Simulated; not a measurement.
# OCH3F, a composed functional: a self-consistent calculation at fixed positions

Program: an electronic-structure code (development build), plane waves with its own PAW datasets. The system is an isolated atom, molecule or cluster in a periodic box.

## Input

Lengths are in Å, energies in eV and positions fractional. Keys for the starting density, mixing and convergence are left out.

```yaml
crystal:
  lattice:
    - [10.902557, 0.0, 0.0]
    - [0.0, 12.318537, 0.0]
    - [0.0, 0.0, 11.113673]
  atoms:
    - { symbol: O, position: [0.449766378, 0.435816364, 0.418622413] }
    - { symbol: C, position: [0.478909808, 0.524299209, 0.497125557] }
    - { symbol: H, position: [0.500938639, 0.377677365, 0.43640513] }
    - { symbol: F, position: [0.453634679, 0.622322635, 0.45588012] }
    - { symbol: H, position: [0.426728588, 0.510485981, 0.581377587] }
    - { symbol: H, position: [0.573271412, 0.514870471, 0.523520302] }
kpoints:
  mp_grid: { grid: [1, 1, 1], shift: [0.0, 0.0, 0.0] }
magnetization:
  spin_polarized: false
scf:
  occupations: { method: gaussian, width: 0.1762 }
  lower_state_search: "off"
hamiltonian:
  pseudopotentials: { kind: paw }
  xc:
    exchange: { pbe: { weight: 1.0, kappa: 0.48, mu: 0.2013 } }
    correlation: pbe
basis:
  ecutwfc: 420
```

## Result

- Free energy: -1663.5448 eV per cell, -277.2575 eV per atom (its zero depends on the PAW datasets)
- Energy extrapolated to zero smearing: -1663.5448 eV per cell
- Valence electrons: 20
- k-points at the start of the run: 1
- Spin: not polarised

Electrons near each atom are the smooth valence density's integral over a sphere (radii in Å: O 0.95, C 1.06, H 0.66, F 0.96). The spheres may overlap, only waves up to 11 Å⁻¹ are summed, and the values aren't ionic charges.

| Atom | Electrons |
|---|---|
| O 1 | 5.98 |
| C 2 | 5.18 |
| H 3 | 1.15 |
| F 4 | 6.87 |
| H 5 | 0.88 |
| H 6 | 0.91 |

Long-wave Fourier components of the smooth valence density, as its integral over the cell times exp(-iG·r), in electrons:

| h k l | d, Å | Re | Im |
|---|---|---|---|
| 0 1 0 | 12.319 | -16.8 | 2.65 |
| 0 0 1 | 11.114 | -18.2 | -4.72 |
| 1 0 0 | 10.903 | -18.6 | -4.44 |
| 0 1 1 | 8.252 | 15.1 | 1.03 |
| 0 1 -1 | 8.252 | 15.3 | -6.53 |
| 1 1 0 | 8.164 | 16.3 | 1.12 |
| 1 -1 0 | 8.164 | 14.9 | 6.12 |
| 1 0 1 | 7.783 | 15.5 | 8.37 |
| 1 0 -1 | 7.783 | 18.2 | -0.46 |
| 1 1 1 | 6.580 | -13.7 | -4.15 |
| 1 1 -1 | 6.580 | -16.0 | 2.93 |
| 1 -1 1 | 6.580 | -12.4 | -9.34 |
| 1 -1 -1 | 6.580 | -14.5 | -2.25 |
| 0 2 0 | 6.159 | 9.17 | -3.01 |

This state isn't known to be the ground state.
